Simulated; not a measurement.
# Er3Al9, a composed functional: a self-consistent calculation at fixed positions

Program: an electronic-structure code (development build), plane waves with its own PAW datasets. The cell is a known structure type with other elements put in, then strained and with its atoms displaced. It was generated, and needn't be a real material.

## Input

Lengths are in Å, energies in eV and positions fractional. Keys for the starting density, mixing and convergence are left out.

```yaml
crystal:
  lattice:
    - [6.217771, 0.077027, 0.074934]
    - [-3.042178, 5.446708, -0.168853]
    - [0.041012, -3.829882, 7.268629]
  atoms:
    - { symbol: Er, position: [0.91283, 0.991836, 0.00104] }
    - { symbol: Al, position: [0.559616, 0.042992, 0.038426] }
    - { symbol: Al, position: [0.036111, 0.430474, 0.985907] }
    - { symbol: Al, position: [0.519678, 0.514544, 0.025997] }
    - { symbol: Er, position: [0.198, 0.366481, 0.621012] }
    - { symbol: Er, position: [0.792847, 0.573322, 0.294235] }
    - { symbol: Al, position: [0.314425, 0.572105, 0.342477] }
    - { symbol: Al, position: [0.722411, 0.067692, 0.320477] }
    - { symbol: Al, position: [0.274802, 0.062894, 0.351105] }
    - { symbol: Al, position: [0.227957, 0.944225, 0.641704] }
    - { symbol: Al, position: [0.714232, 0.356563, 0.625684] }
    - { symbol: Al, position: [0.681824, 0.968002, 0.625683] }
kpoints:
  mp_grid: { grid: [4, 4, 3], shift: [0.0, 0.0, 0.5] }
magnetization:
  spin_polarized: false
scf:
  occupations: { method: fermi_dirac }
  lower_state_search: standard
hamiltonian:
  pseudopotentials: { kind: paw }
  xc: { exchange: r2scan, correlation: pbesol }
basis:
  ecutwfc: 500
```

## Result

- Free energy: -41203.5344 eV per cell, -3433.6279 eV per atom (its zero depends on the PAW datasets)
- Energy extrapolated to zero smearing: -41202.9865 eV per cell
- Valence electrons: 93
- k-points at the start of the run: 26
- Spin: not polarised

Electrons near each atom are the smooth valence density's integral over a sphere (radii in Å: Er 1.40, Al 1.40). The spheres may overlap, only waves up to 11 Å⁻¹ are summed, and the values aren't ionic charges.

| Atom | Electrons |
|---|---|
| Er 1 | 20.25 |
| Al 2 | 2.30 |
| Al 3 | 2.06 |
| Al 4 | 2.07 |
| Er 5 | 20.18 |
| Er 6 | 20.19 |
| Al 7 | 2.09 |
| Al 8 | 2.34 |
| Al 9 | 2.19 |
| Al 10 | 1.98 |
| Al 11 | 2.23 |
| Al 12 | 2.21 |

Long-wave Fourier components of the smooth valence density, as the integral over the cell of the density times exp(-iG·r), in electrons:

| h k l | d, Å | Re | Im |
|---|---|---|---|
| 0 0 1 | 7.173 | -1.51 | -7.18 |
| 0 1 -1 | 5.372 | 11.0 | 0.94 |
| 1 0 0 | 5.295 | 23.2 | 10.7 |
| 1 -1 0 | 5.136 | 25.2 | 8.25 |
| 1 0 -1 | 4.878 | -17.5 | 17.3 |
| 1 -1 1 | 4.877 | -17.2 | 5.58 |
| 0 1 0 | 4.790 | -8.18 | -6.60 |
| 0 1 -2 | 3.935 | 43.8 | -8.81 |
| 1 0 1 | 3.830 | 34.1 | 16.2 |
| 1 -1 -1 | 3.710 | 31.7 | 0.84 |
| 0 0 2 | 3.587 | 4.57 | -8.86 |
| 1 -1 2 | 3.429 | 32.1 | 16.0 |
| 1 0 -2 | 3.385 | 30.3 | -2.70 |
| 0 1 1 | 3.308 | 39.3 | 13.2 |

This state isn't known to be the ground state. Spin polarisation was switched off, and a magnetic state may lie much lower.
